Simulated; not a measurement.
# CdHgO2, PBE: a self-consistent calculation at fixed positions

Program: an electronic-structure code (development build), plane waves with its own PAW datasets. The cell is strained, with displaced atoms. It was generated, and needn't be a real material.

## Input

Lengths are in Å, energies in eV and positions fractional. Keys for the starting density, mixing and convergence are left out.

```yaml
crystal:
  lattice:
    - [3.024357, 1.766255, 0.006085]
    - [3.024191, -1.765969, 0.010185]
    - [0.115617, 0.006982, -6.013815]
  atoms:
    - { symbol: Cd, position: [0.980632, 0.016924, 0.996238] }
    - { symbol: Hg, position: [0.483923, 0.496051, 0.511936] }
    - { symbol: O, position: [0.361784, 0.325593, 0.192684] }
    - { symbol: O, position: [0.644668, 0.682084, 0.807373] }
kpoints:
  mp_grid: { grid: [6, 6, 3], shift: [0.0, 0.5, 0.5] }
magnetization:
  spin_polarized: false
scf:
  occupations: { method: fermi_dirac }
  lower_state_search: "off"
hamiltonian:
  pseudopotentials: { kind: paw }
  xc: pbe
basis:
  ecutwfc: 420
```

## Result

- Free energy: -23200.4134 eV per cell, -5800.1034 eV per atom (its zero depends on the PAW datasets)
- Energy extrapolated to zero smearing: -23200.4122 eV per cell
- Valence electrons: 52
- k-points at the start of the run: 54
- Spin: not polarised

Electrons near each atom are the smooth valence density's integral over a sphere (radii in Å: Cd 1.40, Hg 1.40, O 0.95). The spheres may overlap, only waves up to 11 Å⁻¹ are summed, and the values aren't ionic charges.

| Atom | Electrons |
|---|---|
| Cd 1 | 18.68 |
| Hg 2 | 18.57 |
| O 3 | 5.54 |
| O 4 | 5.56 |

Long-wave Fourier components of the smooth valence density, as its integral over the cell times exp(-iG·r), in electrons:

| h k l | d, Å | Re | Im |
|---|---|---|---|
| 0 0 1 | 6.014 | 4.37 | 1.71 |
| 1 0 0 | 3.050 | -4.73 | 0.49 |
| 0 1 0 | 3.050 | -3.01 | -1.66 |
| 1 1 0 | 3.024 | 22.1 | 1.94 |
| 0 0 2 | 3.007 | 19.0 | -1.24 |
| 1 0 1 | 2.732 | 16.0 | 2.29 |
| 0 1 1 | 2.727 | 15.7 | -1.41 |
| 1 1 1 | 2.720 | 6.95 | -0.36 |
| 0 1 -1 | 2.713 | 29.5 | -0.63 |
| 1 0 -1 | 2.709 | 27.8 | 3.13 |
| 1 1 -1 | 2.684 | -6.69 | -2.00 |
| 1 0 2 | 2.152 | 0.99 | 2.14 |
| 1 1 2 | 2.150 | 25.1 | 0.16 |
| 0 1 2 | 2.148 | -0.33 | 0.55 |

This state isn't known to be the ground state.
